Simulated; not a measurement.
# In4As4Ca2, r2SCAN: a self-consistent calculation at fixed positions

Program: an electronic-structure code (development build), plane waves with its own PAW datasets. The cell is strained, with displaced atoms. It was generated, and needn't be a real material.

## Input

Lengths are in Å, energies in eV and positions fractional. Keys for the starting density, mixing and convergence are left out.

```yaml
crystal:
  lattice:
    - [4.414297, 0.002389, -0.040668]
    - [-2.20508, 3.532012, -0.12892]
    - [-0.173782, -0.736456, 18.094937]
  atoms:
    - { symbol: In, position: [0.318289, 0.665999, 0.177971] }
    - { symbol: In, position: [0.672439, 0.341667, 0.672406] }
    - { symbol: In, position: [0.336997, 0.657717, 0.320637] }
    - { symbol: In, position: [0.673716, 0.350488, 0.825188] }
    - { symbol: As, position: [0.32618, 0.651765, 0.601738] }
    - { symbol: As, position: [0.641504, 0.312533, 0.104151] }
    - { symbol: As, position: [0.318793, 0.674428, 0.898139] }
    - { symbol: As, position: [0.68186, 0.361364, 0.390365] }
    - { symbol: Ca, position: [0.004225, 0.020262, 0.001743] }
    - { symbol: Ca, position: [0.010339, 0.964031, 0.498194] }
kpoints:
  mp_grid: { grid: [5, 5, 1], shift: [0.0, 0.5, 0.5] }
magnetization:
  spin_polarized: false
scf:
  occupations: { method: fermi_dirac }
  lower_state_search: "off"
hamiltonian:
  pseudopotentials: { kind: paw }
  xc: r2scan
basis:
  ecutwfc: 500
```

## Result

- Free energy: -45555.9703 eV per cell, -4555.5970 eV per atom (its zero depends on the PAW datasets)
- Energy extrapolated to zero smearing: -45555.9696 eV per cell
- Valence electrons: 132
- k-points at the start of the run: 13
- Spin: not polarised

Electrons near each atom are the smooth valence density's integral over a sphere (radii in Å: In 1.40, As 1.40, Ca 1.40). The spheres may overlap, only waves up to 11 Å⁻¹ are summed, and the values aren't ionic charges.

| Atom | Electrons |
|---|---|
| In 1 | 11.45 |
| In 2 | 11.41 |
| In 3 | 11.47 |
| In 4 | 11.39 |
| As 5 | 14.13 |
| As 6 | 14.10 |
| As 7 | 14.10 |
| As 8 | 14.14 |
| Ca 9 | 8.37 |
| Ca 10 | 8.38 |

Long-wave Fourier components of the smooth valence density, as its integral over the cell times exp(-iG·r), in electrons:

| h k l | d, Å | Re | Im |
|---|---|---|---|
| 0 0 1 | 18.045 | 0.25 | -1.33 |
| 0 0 2 | 9.023 | 3.97 | -0.10 |
| 0 0 3 | 6.015 | 1.22 | 2.54 |
| 0 0 4 | 4.511 | -39.5 | -1.84 |
| 1 -1 0 | 3.741 | -27.4 | -2.91 |
| 1 0 0 | 3.741 | -25.9 | -1.83 |
| 1 0 -1 | 3.707 | 2.39 | -2.73 |
| 1 -1 1 | 3.684 | 1.26 | 1.02 |
| 1 -1 -1 | 3.643 | -5.44 | 1.64 |
| 1 0 1 | 3.620 | -4.75 | 0.13 |
| 0 0 5 | 3.609 | -0.17 | 0.83 |
| 1 0 -2 | 3.531 | 18.4 | -3.60 |
| 0 1 0 | 3.524 | -29.5 | 1.26 |
| 0 1 -1 | 3.514 | 0.84 | -2.43 |

This state isn't known to be the ground state.
